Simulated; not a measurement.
# Sn2Co2Ni2, PBE with spin-orbit coupling: a self-consistent calculation at fixed positions

Program: an electronic-structure code (development build), plane waves with its own PAW datasets. The cell is a crystal's, with a point defect. It was generated, and needn't be a real material.

## Input

Lengths are in Å, energies in eV and positions fractional. Keys for the starting density, mixing and convergence are left out.

```yaml
crystal:
  lattice:
    - [2.031975, 3.530868, 0.003226]
    - [-2.040725, 3.53592, 0.000602]
    - [0.003317, 0.002794, 5.129334]
  atoms:
    - { symbol: Sn, position: [0.306312, 0.35223, 0.242182] }
    - { symbol: Co, position: [0.638615, 0.64485, 0.748912] }
    - { symbol: Ni, position: [0.33654, 0.340182, 0.748298] }
    - { symbol: Ni, position: [0.685603, 0.666329, 0.270271] }
    - { symbol: Co, position: [0.006826, 0.004448, 0.989324] }
    - { symbol: Sn, position: [0.995794, 0.975132, 0.497195] }
kpoints:
  mp_grid: { grid: [5, 5, 4], shift: [0.5, 0.0, 0.5] }
magnetization:
  noncollinear: true
  spin_orbit: true
scf:
  occupations: { method: fermi_dirac }
hamiltonian:
  pseudopotentials: { kind: paw_fr }
  xc: pbe
basis:
  ecutwfc: 420
```

## Result

- Free energy: -33982.2072 eV per cell, -5663.7012 eV per atom (its zero depends on the PAW datasets)
- Energy extrapolated to zero smearing: -33982.0998 eV per cell
- Valence electrons: 98
- k-points at the start of the run: 50
- Spin: spinor wavefunctions, with every site's spin moment under 0.01 μB

Electrons near each atom are the smooth valence density's integral over a sphere (radii in Å: Sn 1.40, Co 1.39, Ni 1.38). The spheres may overlap, only waves up to 11 Å⁻¹ are summed, and the values aren't ionic charges.

| Atom | Electrons |
|---|---|
| Sn 1 | 13.02 |
| Co 2 | 17.06 |
| Ni 3 | 18.17 |
| Ni 4 | 18.42 |
| Co 5 | 16.91 |
| Sn 6 | 12.84 |

Long-wave Fourier components of the smooth valence density, as its integral over the cell times exp(-iG·r), in electrons:

| h k l | d, Å | Re | Im |
|---|---|---|---|
| 0 0 1 | 5.129 | 2.15 | 4.89 |
| 1 1 0 | 3.533 | -0.45 | -3.49 |
| 0 1 0 | 3.532 | -6.37 | 4.75 |
| 1 0 0 | 3.525 | -2.45 | 2.36 |
| 1 1 1 | 2.911 | 1.65 | 3.80 |
| 0 1 -1 | 2.910 | -1.41 | -0.65 |
| 0 1 1 | 2.909 | 12.1 | -6.04 |
| 1 1 -1 | 2.908 | 9.32 | -5.12 |
| 1 0 1 | 2.907 | 12.0 | -8.94 |
| 1 0 -1 | 2.903 | -1.71 | 3.66 |
| 0 0 2 | 2.565 | -24.7 | 3.79 |
| 1 1 2 | 2.077 | 33.9 | 4.37 |
| 0 1 -2 | 2.076 | 38.4 | -3.46 |
| 1 0 2 | 2.075 | 30.1 | -2.24 |

A later search on this cell and these settings reached a state 12 meV per atom lower, so the state above isn't the ground state.
